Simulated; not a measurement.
# F5Y4, r2SCAN: a self-consistent calculation at fixed positions

Program: an electronic-structure code (development build), plane waves with its own PAW datasets. The system is an isolated atom, molecule or cluster in a periodic box.

## Input

Lengths are in Å, energies in eV and positions fractional. Keys for the starting density, mixing and convergence are left out.

```yaml
crystal:
  lattice:
    - [14.101662, 0.0, 0.0]
    - [0.0, 14.101662, 0.0]
    - [0.0, 0.0, 14.101662]
  atoms:
    - { symbol: F, position: [0.362359112, 0.362359112, 0.5] }
    - { symbol: "Y", position: [0.362359112, 0.5, 0.392403003] }
    - { symbol: F, position: [0.5, 0.5, 0.5] }
    - { symbol: F, position: [0.637640888, 0.362359112, 0.5] }
    - { symbol: "Y", position: [0.5, 0.362359112, 0.607596997] }
    - { symbol: "Y", position: [0.637640888, 0.5, 0.392403003] }
    - { symbol: F, position: [0.362359112, 0.637640888, 0.5] }
    - { symbol: F, position: [0.637640888, 0.637640888, 0.5] }
    - { symbol: "Y", position: [0.5, 0.637640888, 0.607596997] }
kpoints:
  mp_grid: { grid: [1, 1, 1], shift: [0.0, 0.0, 0.0] }
magnetization:
  spin_polarized: true
scf:
  occupations: { method: fermi_dirac }
hamiltonian:
  pseudopotentials: { kind: paw }
  xc: r2scan
basis:
  ecutwfc: 500
```

## Result

- Free energy: -19489.2870 eV per cell, -2165.4763 eV per atom (its zero depends on the PAW datasets)
- Energy extrapolated to zero smearing: -19489.1790 eV per cell
- Valence electrons: 79
- k-points at the start of the run: 1 (the crystal's symmetry wasn't imposed)
- Spin: collinear
- Total spin moment of the cell: about 3.0 μB

Electrons near each atom are the smooth valence density's integral over a sphere (radii in Å: F 0.96, Y 1.40). The spheres may overlap, only waves up to 11 Å⁻¹ are summed, and the values aren't ionic charges. The spin moments are the program's own, from other spheres that don't overlap.

| Atom | Electrons | Spin moment, μB |
|---|---|---|
| F 1 | 6.68 | 0.00 |
| Y 2 | 8.57 | 0.12 |
| F 3 | 6.75 | 0.03 |
| F 4 | 6.68 | 0.00 |
| Y 5 | 8.57 | 0.12 |
| Y 6 | 8.57 | 0.13 |
| F 7 | 6.68 | 0.00 |
| F 8 | 6.68 | 0.00 |
| Y 9 | 8.57 | 0.13 |

Long-wave Fourier components of the smooth valence density, as its integral over the cell times exp(-iG·r), in electrons:

| h k l | d, Å | Re | Im |
|---|---|---|---|
| 0 0 1 | 14.102 | -67.1 | 0.00 |
| 0 1 0 | 14.102 | -59.4 | 0.00 |
| 1 0 0 | 14.102 | -59.4 | 0.00 |
| 0 1 1 | 9.971 | 50.2 | 4.40 |
| 0 1 -1 | 9.971 | 50.2 | -4.40 |
| 1 0 1 | 9.971 | 50.2 | -4.40 |
| 1 0 -1 | 9.971 | 50.2 | 4.40 |
| 1 1 0 | 9.971 | 44.3 | -0.01 |
| 1 -1 0 | 9.971 | 44.3 | 0.00 |
| 1 1 1 | 8.142 | -37.5 | 0.00 |
| 1 1 -1 | 8.142 | -37.5 | 0.00 |
| 1 -1 1 | 8.142 | -37.5 | 0.00 |
| 1 -1 -1 | 8.142 | -37.5 | 0.00 |
| 0 0 2 | 7.051 | 41.6 | 0.00 |

This state isn't known to be the ground state.
